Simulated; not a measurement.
# Cr2Sb4, PBEsol: a self-consistent calculation at fixed positions

Program: an electronic-structure code (development build), plane waves with its own PAW datasets. The cell matches entry 9012573 of the Crystallography Open Database, at 0.988 times its volume per atom.

## Input

Lengths are in Å, energies in eV and positions fractional. Keys for the starting density, mixing and convergence are left out.

```yaml
crystal:
  lattice:
    - [6.00311, 0.0, 0.0]
    - [0.0, 6.845985, 0.0]
    - [0.0, 0.0, 3.258262]
  atoms:
    - { symbol: Cr, position: [0.0, 0.0, 0.0] }
    - { symbol: Cr, position: [0.5, 0.5, 0.5] }
    - { symbol: Sb, position: [0.1764, 0.3638, 0.0] }
    - { symbol: Sb, position: [0.8236, 0.6362, 0.0] }
    - { symbol: Sb, position: [0.6764, 0.1362, 0.5] }
    - { symbol: Sb, position: [0.3236, 0.8638, 0.5] }
kpoints:
  mp_grid: { grid: [3, 3, 6], shift: [0.0, 0.5, 0.5] }
magnetization:
  spin_polarized: false
scf:
  occupations: { method: fermi_dirac, width: 0.0203 }
  lower_state_search: "off"
hamiltonian:
  pseudopotentials: { kind: paw }
  xc: pbesol
basis:
  ecutwfc: 420
```

## Result

- Free energy: -32329.0025 eV per cell, -5388.1671 eV per atom (its zero depends on the PAW datasets)
- Energy extrapolated to zero smearing: -32328.9929 eV per cell
- Valence electrons: 88
- k-points at the start of the run: 12
- Spin: not polarised

Electrons near each atom are the smooth valence density's integral over a sphere (radii in Å: Cr 1.40, Sb 1.40). The spheres may overlap, only waves up to 11 Å⁻¹ are summed, and the values aren't ionic charges.

| Atom | Electrons |
|---|---|
| Cr 1 | 13.33 |
| Cr 2 | 13.33 |
| Sb 3 | 13.17 |
| Sb 4 | 13.17 |
| Sb 5 | 13.17 |
| Sb 6 | 13.17 |

Long-wave Fourier components of the smooth valence density, as its integral over the cell times exp(-iG·r), in electrons:

| h k l | d, Å | Re | Im |
|---|---|---|---|
| 1 1 0 | 4.514 | 9.63 | 0.00 |
| 1 -1 0 | 4.514 | 9.63 | 0.00 |
| 0 2 0 | 3.423 | 14.8 | 0.00 |
| 2 0 0 | 3.002 | -2.73 | 0.00 |
| 1 2 0 | 2.974 | 31.2 | 0.00 |
| 1 -2 0 | 2.974 | -31.2 | 0.00 |
| 0 1 1 | 2.942 | -4.37 | 0.00 |
| 0 1 -1 | 2.942 | -4.37 | 0.00 |
| 1 0 1 | 2.864 | 33.4 | 0.00 |
| 1 0 -1 | 2.864 | 33.4 | 0.00 |
| 2 1 0 | 2.749 | -19.7 | 0.00 |
| 2 -1 0 | 2.749 | 19.7 | 0.00 |
| 1 1 1 | 2.642 | -21.3 | 0.00 |
| 1 1 -1 | 2.642 | -21.3 | 0.00 |

This state isn't known to be the ground state.
